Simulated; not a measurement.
# Ho2C4, PBE: a self-consistent calculation at fixed positions

Program: an electronic-structure code (development build), plane waves with its own PAW datasets. The cell is strained, with displaced atoms. It was generated, and needn't be a real material.

## Input

Lengths are in Å, energies in eV and positions fractional. Keys for the starting density, mixing and convergence are left out.

```yaml
crystal:
  lattice:
    - [-1.613507, 5.340178, 2.838183]
    - [3.545497, 0.079607, 0.047197]
    - [1.772721, 1.97465, -3.089718]
  atoms:
    - { symbol: Ho, position: [0.997877, 0.997975, 0.019138] }
    - { symbol: Ho, position: [0.500779, 0.989183, 0.49652] }
    - { symbol: C, position: [0.197797, 0.390786, 0.4229] }
    - { symbol: C, position: [0.690231, 0.384097, 0.912758] }
    - { symbol: C, position: [0.304348, 0.624772, 0.078045] }
    - { symbol: C, position: [0.809561, 0.588081, 0.600979] }
kpoints:
  mp_grid: { grid: [3, 6, 5], shift: [0.5, 0.5, 0.0] }
magnetization:
  spin_polarized: true
scf:
  occupations: { method: fermi_dirac }
hamiltonian:
  pseudopotentials: { kind: paw }
  xc: pbe
basis:
  ecutwfc: 420
```

## Result

- Free energy: -23642.9508 eV per cell, -3940.4918 eV per atom (its zero depends on the PAW datasets)
- Energy extrapolated to zero smearing: -23642.8816 eV per cell
- Valence electrons: 58
- k-points at the start of the run: 45
- Spin: collinear
- Total spin moment of the cell: about 7.2 μB

Electrons near each atom are the smooth valence density's integral over a sphere (radii in Å: Ho 1.40, C 1.06). The spheres may overlap, only waves up to 11 Å⁻¹ are summed, and the values aren't ionic charges. The spin moments are the program's own, from other spheres that don't overlap.

| Atom | Electrons | Spin moment, μB |
|---|---|---|
| Ho 1 | 18.99 | 3.65 |
| Ho 2 | 19.00 | 3.64 |
| C 3 | 4.07 | -0.01 |
| C 4 | 4.23 | -0.01 |
| C 5 | 4.08 | -0.01 |
| C 6 | 4.23 | -0.01 |

Long-wave Fourier components of the smooth valence density, as the integral over the cell of the density times exp(-iG·r), in electrons:

| h k l | d, Å | Re | Im |
|---|---|---|---|
| 1 0 0 | 6.074 | -0.05 | 0.23 |
| 0 0 1 | 3.657 | 0.02 | -1.64 |
| 1 0 1 | 3.231 | 20.4 | -1.06 |
| 0 1 1 | 3.139 | 0.43 | -2.81 |
| 0 1 0 | 3.100 | 20.1 | 0.95 |
| 1 -1 0 | 3.073 | -0.57 | 0.78 |
| 1 0 -1 | 3.044 | 28.4 | 1.48 |
| 2 0 0 | 3.037 | 20.0 | 0.28 |
| 1 -1 -1 | 3.024 | 19.7 | 0.34 |
| 1 1 1 | 2.601 | 32.4 | -0.17 |
| 1 1 0 | 2.529 | 0.29 | -0.63 |
| 2 -1 0 | 2.485 | 30.8 | -0.94 |
| 2 0 1 | 2.418 | -0.15 | -1.46 |
| 2 -1 -1 | 2.415 | -0.19 | 2.87 |

This state isn't known to be the ground state. An open f shell has many self-consistent states, and a run often ends in a higher one.
